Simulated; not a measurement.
# Gd4As4B3, a composed functional: a self-consistent calculation at fixed positions

Program: an electronic-structure code (development build), plane waves with its own PAW datasets. The cell is a known structure type with other elements put in, at an estimated volume. It was generated, and needn't be a real material.

## Input

Lengths are in Å, energies in eV and positions fractional. Keys for the starting density, mixing and convergence are left out.

```yaml
crystal:
  lattice:
    - [3.971873, 0.0, 0.0]
    - [-0.016807, 4.012247, 0.0]
    - [-1.525551, -0.760357, 12.828332]
  atoms:
    - { symbol: Gd, position: [0.198, 0.9717, 0.34983] }
    - { symbol: Gd, position: [0.802, 0.0283, 0.65017] }
    - { symbol: Gd, position: [0.6124, 0.4354, 0.13729] }
    - { symbol: Gd, position: [0.3876, 0.5646, 0.86271] }
    - { symbol: As, position: [0.123, 0.927, 0.1202] }
    - { symbol: As, position: [0.877, 0.073, 0.8798] }
    - { symbol: As, position: [0.697, 0.464, 0.3317] }
    - { symbol: As, position: [0.303, 0.536, 0.6683] }
    - { symbol: B, position: [0.0, 0.0, 0.0] }
    - { symbol: B, position: [0.74, 0.477, 0.455] }
    - { symbol: B, position: [0.26, 0.523, 0.545] }
kpoints:
  mp_grid: { grid: [5, 5, 2], shift: [0.5, 0.0, 0.5] }
magnetization:
  spin_polarized: false
scf:
  occupations: { method: fermi_dirac }
  lower_state_search: "off"
hamiltonian:
  pseudopotentials: { kind: paw }
  xc:
    exchange: { pbe: { weight: 1.0, kappa: 0.604, mu: 0.1037 } }
    correlation: { pbe: { weight: 1.0, beta: 0.089 } }
basis:
  ecutwfc: 420
```

## Result

- Free energy: -56298.3395 eV per cell, -5118.0309 eV per atom (its zero depends on the PAW datasets)
- Energy extrapolated to zero smearing: -56296.7507 eV per cell
- Valence electrons: 141
- k-points at the start of the run: 25
- Spin: not polarised

Electrons near each atom are the smooth valence density's integral over a sphere (radii in Å: Gd 1.40, As 1.40, B 1.15). The spheres may overlap, only waves up to 11 Å⁻¹ are summed, and the values aren't ionic charges.

| Atom | Electrons |
|---|---|
| Gd 1 | 15.91 |
| Gd 2 | 15.91 |
| Gd 3 | 16.07 |
| Gd 4 | 16.07 |
| As 5 | 14.86 |
| As 6 | 14.86 |
| As 7 | 15.07 |
| As 8 | 15.07 |
| B 9 | 4.15 |
| B 10 | 3.34 |
| B 11 | 3.34 |

Long-wave Fourier components of the smooth valence density, as its integral over the cell times exp(-iG·r), in electrons:

| h k l | d, Å | Re | Im |
|---|---|---|---|
| 0 0 1 | 12.828 | 6.46 | 0.00 |
| 0 0 2 | 6.414 | -20.3 | 0.00 |
| 0 0 3 | 4.276 | 10.6 | 0.00 |
| 0 1 0 | 4.005 | -2.03 | 0.00 |
| 1 0 0 | 3.944 | -0.42 | 0.00 |
| 1 0 -1 | 3.902 | -1.48 | 0.00 |
| 0 1 -1 | 3.889 | 3.75 | 0.00 |
| 0 1 1 | 3.760 | 0.53 | 0.00 |
| 1 0 1 | 3.650 | 3.03 | 0.00 |
| 1 0 -2 | 3.552 | 5.37 | 0.00 |
| 0 1 -2 | 3.491 | 6.46 | 0.00 |
| 0 1 2 | 3.310 | 8.54 | 0.00 |
| 0 0 4 | 3.207 | -66.8 | 0.00 |
| 1 0 2 | 3.195 | 7.21 | 0.00 |

This state isn't known to be the ground state.
